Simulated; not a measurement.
# LiBi, PBEsol: a self-consistent calculation at fixed positions

Program: an electronic-structure code (development build), plane waves with its own PAW datasets. The cell is a known structure type with other elements put in, then strained and with its atoms displaced. It was generated, and needn't be a real material.

## Input

Lengths are in Å, energies in eV and positions fractional. Keys for the starting density, mixing and convergence are left out.

```yaml
crystal:
  lattice:
    - [0.036667, 2.847556, 2.827861]
    - [2.794715, 0.048298, 2.81623]
    - [2.825967, 2.867177, 0.017046]
  atoms:
    - { symbol: Li, position: [0.003398, 0.959705, 0.050997] }
    - { symbol: Bi, position: [0.495428, 0.454862, 0.509832] }
kpoints:
  mp_grid: { grid: [6, 6, 6], shift: [0.5, 0.5, 0.0] }
magnetization:
  spin_polarized: false
scf:
  occupations: { method: fermi_dirac, width: 0.0145 }
  lower_state_search: "off"
hamiltonian:
  pseudopotentials: { kind: paw }
  xc: pbesol
basis:
  ecutwfc: 420
```

## Result

- Free energy: -12445.1036 eV per cell, -6222.5518 eV per atom (its zero depends on the PAW datasets)
- Energy extrapolated to zero smearing: -12445.1030 eV per cell
- Valence electrons: 18
- k-points at the start of the run: 108
- Spin: not polarised

Electrons near each atom are the smooth valence density's integral over a sphere (radii in Å: Li 1.40, Bi 1.40). The spheres may overlap, only waves up to 11 Å⁻¹ are summed, and the values aren't ionic charges.

| Atom | Electrons |
|---|---|
| Li 1 | 2.88 |
| Bi 2 | 12.83 |

Long-wave Fourier components of the smooth valence density, as its integral over the cell times exp(-iG·r), in electrons:

| h k l | d, Å | Re | Im |
|---|---|---|---|
| 1 1 1 | 3.287 | -6.43 | -2.32 |
| 0 0 1 | 3.261 | -6.72 | -0.09 |
| 1 0 0 | 3.230 | -6.57 | -0.29 |
| 0 1 0 | 3.213 | -6.26 | -1.89 |
| 1 0 1 | 2.833 | 9.01 | -0.84 |
| 1 1 0 | 2.813 | 8.64 | 2.64 |
| 0 1 1 | 2.791 | 8.78 | 1.46 |
| 1 1 2 | 2.013 | 5.69 | 0.24 |
| 2 1 1 | 2.006 | 5.69 | 1.05 |
| 0 1 -1 | 1.986 | 5.29 | 2.26 |
| 1 2 1 | 1.983 | 5.15 | 2.43 |
| 1 0 -1 | 1.980 | 5.67 | 0.82 |
| 1 -1 0 | 1.965 | 5.51 | -1.46 |
| 2 1 2 | 1.721 | -1.86 | -1.26 |

This state isn't known to be the ground state.
